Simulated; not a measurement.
# Ga3Fe9C3, a composed functional: a self-consistent calculation at fixed positions

Program: an electronic-structure code (development build), plane waves with its own PAW datasets. The cell is a slab in vacuum. It was generated, and needn't be a real material.

## Input

Lengths are in Å, energies in eV and positions fractional. Keys for the starting density, mixing and convergence are left out.

```yaml
crystal:
  lattice:
    - [3.788487, 0.0, 0.0]
    - [0.1252, -3.755751, 0.0]
    - [0.0, 0.0, 26.44530817]
  atoms:
    - { symbol: Ga, position: [0.010307, 0.011213, 0.3923536] }
    - { symbol: Ga, position: [0.013389, 0.032658, 0.53465249] }
    - { symbol: Ga, position: [0.03377, 0.05801, 0.67857964] }
    - { symbol: Fe, position: [0.516749, 0.51114, 0.39293702] }
    - { symbol: Fe, position: [0.517122, 0.52419, 0.53476536] }
    - { symbol: Fe, position: [0.522241, 0.549416, 0.67858193] }
    - { symbol: Fe, position: [0.490821, 0.002369, 0.32251858] }
    - { symbol: Fe, position: [0.509762, 0.027167, 0.46435302] }
    - { symbol: Fe, position: [0.516104, 0.038074, 0.60584198] }
    - { symbol: Fe, position: [0.99803, 0.505752, 0.32199921] }
    - { symbol: Fe, position: [0.016498, 0.516935, 0.46445597] }
    - { symbol: Fe, position: [0.021162, 0.532513, 0.60845939] }
    - { symbol: C, position: [0.499156, 0.511855, 0.32141807] }
    - { symbol: C, position: [0.514519, 0.518768, 0.46372841] }
    - { symbol: C, position: [0.524172, 0.538161, 0.60665801] }
kpoints:
  mp_grid: { grid: [5, 5, 1], shift: [0.0, 0.5, 0.0] }
magnetization:
  spin_polarized: false
scf:
  occupations: { method: cold, width: 0.0179 }
  lower_state_search: "off"
hamiltonian:
  pseudopotentials: { kind: paw }
  xc: { exchange: r2scan, correlation: pbesol }
efield:
  axis: 3
  dipole_correction: true
basis:
  ecutwfc: 500
```

## Result

- Free energy: -52543.1609 eV per cell, -3502.8774 eV per atom (its zero depends on the PAW datasets)
- Energy extrapolated to zero smearing: -52543.1606 eV per cell
- Valence electrons: 195
- k-points at the start of the run: 13
- Spin: not polarised

Electrons near each atom are the smooth valence density's integral over a sphere (radii in Å: Ga 1.40, Fe 1.40, C 1.06). The spheres may overlap, only waves up to 11 Å⁻¹ are summed, and the values aren't ionic charges.

| Atom | Electrons |
|---|---|
| Ga 1 | 12.23 |
| Ga 2 | 12.23 |
| Ga 3 | 12.03 |
| Fe 4 | 16.46 |
| Fe 5 | 16.45 |
| Fe 6 | 15.74 |
| Fe 7 | 16.23 |
| Fe 8 | 16.50 |
| Fe 9 | 16.46 |
| Fe 10 | 16.16 |
| Fe 11 | 16.45 |
| Fe 12 | 16.41 |
| C 13 | 4.23 |
| C 14 | 4.45 |
| C 15 | 4.40 |

Long-wave Fourier components of the smooth valence density, as the integral over the cell of the density times exp(-iG·r), in electrons:

| h k l | d, Å | Re | Im |
|---|---|---|---|
| 0 0 1 | 26.445 | -142 | -3.62 |
| 0 0 2 | 13.223 | 32.2 | 2.18 |
| 0 0 3 | 8.815 | 38.7 | 2.57 |
| 0 0 4 | 6.611 | -30.0 | -3.69 |
| 0 0 5 | 5.289 | -14.1 | -2.71 |
| 0 0 6 | 4.408 | 28.8 | 12.3 |
| 1 0 0 | 3.786 | -16.5 | -0.01 |
| 0 0 7 | 3.778 | -2.39 | -16.5 |
| 0 1 0 | 3.756 | -16.6 | 0.55 |
| 1 0 1 | 3.748 | 12.3 | -0.19 |
| 1 0 -1 | 3.748 | 12.2 | -0.59 |
| 0 1 1 | 3.718 | 12.1 | -0.09 |
| 0 1 -1 | 3.718 | 12.0 | 0.05 |
| 1 0 2 | 3.640 | -3.41 | 0.90 |

This state isn't known to be the ground state. Spin polarisation was switched off, and a magnetic state may lie much lower.
